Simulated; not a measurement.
# CdI2O6CEu2Ni, PBE: a self-consistent calculation at fixed positions

Program: an electronic-structure code (development build), plane waves with its own PAW datasets. The cell is a stack of two films. It was generated, and needn't be a real material.

## Input

Lengths are in Å, energies in eV and positions fractional. Keys for the starting density, mixing and convergence are left out.

```yaml
crystal:
  lattice:
    - [4.874422, -0.023865, 0.031772]
    - [2.457878, -4.274686, -0.024131]
    - [0.075265, 0.109462, 11.384792]
  atoms:
    - { symbol: Cd, position: [0.566746, 0.209968, 0.220118] }
    - { symbol: I, position: [0.893803, 0.540835, 0.336018] }
    - { symbol: I, position: [0.248782, 0.845997, 0.10783] }
    - { symbol: O, position: [0.753904, 0.684854, 0.555577] }
    - { symbol: O, position: [0.929799, 0.333998, 0.791368] }
    - { symbol: O, position: [0.419126, 0.328177, 0.80032] }
    - { symbol: O, position: [0.258621, 0.653941, 0.560492] }
    - { symbol: O, position: [0.415193, 0.826, 0.810559] }
    - { symbol: O, position: [0.758943, 0.156632, 0.542483] }
    - { symbol: C, position: [0.589029, 0.505913, 0.674048] }
    - { symbol: Eu, position: [0.957224, 0.814542, 0.805137] }
    - { symbol: Eu, position: [0.247701, 0.170686, 0.540062] }
    - { symbol: Ni, position: [0.275117, 0.169943, 0.921946] }
kpoints:
  mp_grid: { grid: [4, 4, 2], shift: [0.5, 0.5, 0.0] }
magnetization:
  spin_polarized: false
scf:
  occupations: { method: fermi_dirac }
  lower_state_search: "off"
hamiltonian:
  pseudopotentials: { kind: paw }
  xc: pbe
basis:
  ecutwfc: 420
```

## Result

- Free energy: -50286.9079 eV per cell, -3868.2237 eV per atom (its zero depends on the PAW datasets)
- Energy extrapolated to zero smearing: -50286.0809 eV per cell
- Valence electrons: 146
- k-points at the start of the run: 16
- Spin: not polarised

Electrons near each atom are the smooth valence density's integral over a sphere (radii in Å: Cd 1.40, I 1.40, O 0.95, C 1.06, Eu 1.40, Ni 1.38). The spheres may overlap, only waves up to 11 Å⁻¹ are summed, and the values aren't ionic charges.

| Atom | Electrons |
|---|---|
| Cd 1 | 18.55 |
| I 2 | 15.10 |
| I 3 | 15.08 |
| O 4 | 5.44 |
| O 5 | 5.48 |
| O 6 | 5.53 |
| O 7 | 5.42 |
| O 8 | 5.53 |
| O 9 | 5.41 |
| C 10 | 3.06 |
| Eu 11 | 14.71 |
| Eu 12 | 14.67 |
| Ni 13 | 17.77 |

Long-wave Fourier components of the smooth valence density, as its integral over the cell times exp(-iG·r), in electrons:

| h k l | d, Å | Re | Im |
|---|---|---|---|
| 0 0 1 | 11.383 | 0.31 | 10.3 |
| 0 0 2 | 5.691 | -11.5 | 5.00 |
| 0 1 0 | 4.262 | 9.19 | -14.4 |
| 1 1 0 | 4.249 | -15.6 | 1.03 |
| 1 0 0 | 4.213 | -1.53 | -18.7 |
| 0 1 -1 | 4.017 | 22.5 | -4.77 |
| 1 1 1 | 3.984 | 11.9 | -3.17 |
| 1 0 1 | 3.978 | 5.27 | -10.5 |
| 1 1 -1 | 3.978 | 2.76 | 4.96 |
| 0 1 1 | 3.967 | 12.4 | 5.69 |
| 1 0 -1 | 3.925 | -19.2 | -29.0 |
| 0 0 3 | 3.794 | -36.2 | 22.1 |
| 0 1 -2 | 3.443 | 4.53 | 6.23 |
| 1 0 2 | 3.421 | -1.84 | -9.53 |

This state isn't known to be the ground state.
